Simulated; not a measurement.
# N2Nd2, r2SCAN with spin-orbit coupling: a self-consistent calculation at fixed positions

Program: an electronic-structure code (development build), plane waves with its own PAW datasets. The cell is strained, with displaced atoms. It was generated, and needn't be a real material.

## Input

Lengths are in Å, energies in eV and positions fractional. Keys for the starting density, mixing and convergence are left out.

```yaml
crystal:
  lattice:
    - [-2.509031, 5.018931, 2.50955]
    - [2.509549, 0.000562, 2.508945]
    - [2.5099, 2.509794, 0.000211]
  atoms:
    - { symbol: "N", position: [0.990346, 0.963593, 0.103972] }
    - { symbol: "N", position: [0.507624, 0.49949, 0.885216] }
    - { symbol: Nd, position: [0.238751, 0.682544, 0.551256], spin: 3, spin_axis: [0.70712, 0.70709, 6.0e-05] }
    - { symbol: Nd, position: [0.747047, 0.219309, 0.571065], spin: 3, spin_axis: [0.70712, 0.70709, 6.0e-05] }
kpoints:
  mp_grid: { grid: [3, 6, 6], shift: [0.5, 0.0, 0.0] }
magnetization:
  noncollinear: true
  spin_orbit: true
scf:
  occupations: { method: gaussian, width: 0.0308 }
hamiltonian:
  pseudopotentials: { kind: paw_fr }
  xc: r2scan
basis:
  ecutwfc: 500
```

## Result

- Free energy: -15433.9349 eV per cell, -3858.4837 eV per atom (its zero depends on the PAW datasets)
- Energy extrapolated to zero smearing: -15433.9349 eV per cell
- Valence electrons: 38
- k-points at the start of the run: 108
- Spin: spinor wavefunctions
- Total spin moment of the cell: about (4.2, 4.2, 0.0) μB

Electrons near each atom are the smooth valence density's integral over a sphere (radii in Å: N 1.02, Nd 1.40). The spheres may overlap, only waves up to 11 Å⁻¹ are summed, and the values aren't ionic charges. The spin moments are the program's own, under a smooth weight round each atom that overlaps its neighbours', so an atom can show some of a neighbour's spin and they needn't add up to the total.

| Atom | Electrons | Spin moment (x, y, z), μB |
|---|---|---|
| N 1 | 4.89 | -0.02, -0.02, 0.00 |
| N 2 | 4.94 | 0.01, 0.01, 0.00 |
| Nd 3 | 11.73 | 2.00, 2.00, 0.00 |
| Nd 4 | 11.80 | 1.97, 1.97, 0.00 |

Long-wave Fourier components of the smooth valence density, as its integral over the cell times exp(-iG·r), in electrons:

| h k l | d, Å | Re | Im |
|---|---|---|---|
| 1 0 0 | 5.795 | 0.59 | 0.55 |
| 0 1 1 | 3.027 | 2.96 | -4.11 |
| 1 0 1 | 3.027 | -0.95 | -3.95 |
| 0 1 0 | 3.026 | -1.54 | 0.34 |
| 1 1 1 | 2.898 | -6.44 | 1.32 |
| 0 0 1 | 2.898 | -6.34 | 4.94 |
| 2 0 0 | 2.898 | -5.68 | -1.03 |
| 1 -1 0 | 2.897 | -5.29 | 2.53 |
| 1 -1 -1 | 2.510 | 14.8 | 0.48 |
| 2 0 1 | 2.510 | 14.7 | -2.69 |
| 1 1 0 | 2.509 | 15.3 | 4.19 |
| 2 1 1 | 2.303 | -1.63 | -2.35 |
| 1 0 -1 | 2.303 | 0.37 | 3.66 |
| 2 -1 0 | 2.303 | 0.52 | -0.12 |

This state isn't known to be the ground state. An open f shell has many self-consistent states, and a run often ends in a higher one.
